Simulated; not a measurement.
# Co3As3Re3, a composed functional: a self-consistent calculation at fixed positions

Program: an electronic-structure code (development build), plane waves with its own PAW datasets. The cell is a known structure type with other elements put in, at an estimated volume. It was generated, and needn't be a real material.

## Input

Lengths are in Å, energies in eV and positions fractional. Keys for the starting density, mixing and convergence are left out.

```yaml
crystal:
  lattice:
    - [6.220047, 0.0, 0.0]
    - [-3.110024, 5.386722, 0.0]
    - [0.0, 0.0, 3.519695]
  atoms:
    - { symbol: Co, position: [0.2557, 0.0, 0.0] }
    - { symbol: Co, position: [0.7443, 0.7443, 0.0] }
    - { symbol: Co, position: [0.0, 0.2557, 0.0] }
    - { symbol: As, position: [0.3333, 0.6667, 0.0] }
    - { symbol: As, position: [0.6667, 0.3333, 0.0] }
    - { symbol: As, position: [0.0, 0.0, 0.5] }
    - { symbol: Re, position: [0.59, 0.0, 0.5] }
    - { symbol: Re, position: [0.41, 0.41, 0.5] }
    - { symbol: Re, position: [0.0, 0.59, 0.5] }
kpoints:
  mp_grid: { grid: [2, 2, 3], shift: [0, 0, 0] }
magnetization:
  spin_polarized: false
scf:
  occupations: { method: fermi_dirac, width: 0.0428 }
hamiltonian:
  pseudopotentials: { kind: paw }
  xc:
    exchange: pbe
    correlation: pbe
    exx: { coeff: 0.207, omega: 0.308 }
basis:
  ecutwfc: 420
```

## Result

The hybrid ran on the mesh above. Its free energy and density were then corrected to a 4×4×5 mesh, by adding the change that a PBE run showed between the two meshes.

- Free energy: -62547.7013 eV per cell, -6949.7446 eV per atom (its zero depends on the PAW datasets)
- Valence electrons: 141
- k-points at the start of the run: 6
- Spin: not polarised

Electrons near each atom are the smooth valence density's integral over a sphere (radii in Å: Co 1.39, As 1.40, Re 1.40). The spheres may overlap, only waves up to 11 Å⁻¹ are summed, and the values aren't ionic charges.

| Atom | Electrons |
|---|---|
| Co 1 | 17.27 |
| Co 2 | 17.27 |
| Co 3 | 17.27 |
| As 4 | 14.84 |
| As 5 | 14.84 |
| As 6 | 14.82 |
| Re 7 | 13.70 |
| Re 8 | 13.70 |
| Re 9 | 13.70 |

Long-wave Fourier components of the smooth valence density, as its integral over the cell times exp(-iG·r), in electrons:

| h k l | d, Å | Re | Im |
|---|---|---|---|
| 0 1 0 | 5.387 | 5.87 | 0.00 |
| 1 0 0 | 5.387 | 5.87 | 0.00 |
| 1 -1 0 | 5.387 | 5.86 | 0.00 |
| 0 0 1 | 3.520 | 23.3 | 0.00 |
| 1 1 0 | 3.110 | 6.05 | -9.89 |
| 1 -2 0 | 3.110 | 6.05 | -9.89 |
| 2 -1 0 | 3.110 | 6.05 | 9.89 |
| 0 1 1 | 2.946 | -2.64 | 0.00 |
| 0 1 -1 | 2.946 | -2.64 | 0.00 |
| 1 0 1 | 2.946 | -2.64 | 0.00 |
| 1 0 -1 | 2.946 | -2.64 | 0.00 |
| 1 -1 1 | 2.946 | -2.65 | 0.00 |
| 1 -1 -1 | 2.946 | -2.65 | 0.00 |
| 0 2 0 | 2.693 | 1.50 | 0.00 |

This state isn't known to be the ground state.
